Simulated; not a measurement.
# I8Au2Li2, a composed functional: a self-consistent calculation at fixed positions

Program: an electronic-structure code (development build), plane waves with its own PAW datasets. The cell is a slab in vacuum. It was generated, and needn't be a real material.

## Input

Lengths are in Å, energies in eV and positions fractional. Keys for the starting density, mixing and convergence are left out.

```yaml
crystal:
  lattice:
    - [4.30117, 0.0, 0.0]
    - [0.398486, -15.112363, 0.0]
    - [0.0, 0.0, 20.63532608]
  atoms:
    - { symbol: I, position: [0.011776, 0.937249, 0.55614869] }
    - { symbol: I, position: [0.576125, 0.186806, 0.58058247] }
    - { symbol: I, position: [0.116079, 0.683411, 0.58808502] }
    - { symbol: I, position: [0.649481, 0.474544, 0.5545309] }
    - { symbol: Au, position: [0.037709, 0.94051, 0.41532728] }
    - { symbol: Au, position: [0.547368, 0.435656, 0.44067626] }
    - { symbol: I, position: [0.326132, 0.105563, 0.42540576] }
    - { symbol: I, position: [0.780378, 0.302288, 0.4338566] }
    - { symbol: I, position: [0.657832, 0.805533, 0.43812989] }
    - { symbol: I, position: [0.157472, 0.559671, 0.41191498] }
    - { symbol: Li, position: [0.584458, 0.810215, 0.5560438] }
    - { symbol: Li, position: [0.026258, 0.329593, 0.56778936] }
kpoints:
  mp_grid: { grid: [4, 2, 1], shift: [0.5, 0.5, 0.0] }
magnetization:
  spin_polarized: false
scf:
  occupations: { method: fermi_dirac, width: 0.011 }
  lower_state_search: "off"
hamiltonian:
  pseudopotentials: { kind: paw }
  xc: { exchange: { b88: 0.49, slater: 0.51 }, correlation: lda }
efield:
  axis: 3
  dipole_correction: true
basis:
  ecutwfc: 420
```

## Result

- Free energy: -86336.1416 eV per cell, -7194.6785 eV per atom (its zero depends on the PAW datasets)
- Energy extrapolated to zero smearing: -86336.1388 eV per cell
- Valence electrons: 180
- k-points at the start of the run: 4
- Spin: not polarised

Electrons near each atom are the smooth valence density's integral over a sphere (radii in Å: I 1.40, Au 1.40, Li 1.40). The spheres may overlap, only waves up to 11 Å⁻¹ are summed, and the values aren't ionic charges.

| Atom | Electrons |
|---|---|
| I 1 | 15.04 |
| I 2 | 15.03 |
| I 3 | 15.04 |
| I 4 | 15.16 |
| Au 5 | 17.66 |
| Au 6 | 18.28 |
| I 7 | 14.99 |
| I 8 | 15.36 |
| I 9 | 15.09 |
| I 10 | 15.11 |
| Li 11 | 2.74 |
| Li 12 | 2.43 |

Long-wave Fourier components of the smooth valence density, as its integral over the cell times exp(-iG·r), in electrons:

| h k l | d, Å | Re | Im |
|---|---|---|---|
| 0 0 1 | 20.635 | -160 | -15.3 |
| 0 1 0 | 15.112 | -3.47 | -0.97 |
| 0 1 1 | 12.192 | 0.65 | 0.41 |
| 0 1 -1 | 12.192 | 6.24 | 2.69 |
| 0 0 2 | 10.318 | 106 | 26.1 |
| 0 1 2 | 8.521 | 1.67 | -1.30 |
| 0 1 -2 | 8.521 | -8.49 | -4.41 |
| 0 2 0 | 7.556 | 16.7 | 15.2 |
| 0 2 1 | 7.095 | -5.15 | -28.4 |
| 0 2 -1 | 7.095 | -25.8 | -3.85 |
| 0 0 3 | 6.878 | -35.7 | -29.6 |
| 0 1 3 | 6.261 | -3.15 | 2.98 |
| 0 1 -3 | 6.261 | 9.96 | 4.68 |
| 0 2 2 | 6.096 | -5.39 | 36.8 |

This state isn't known to be the ground state.
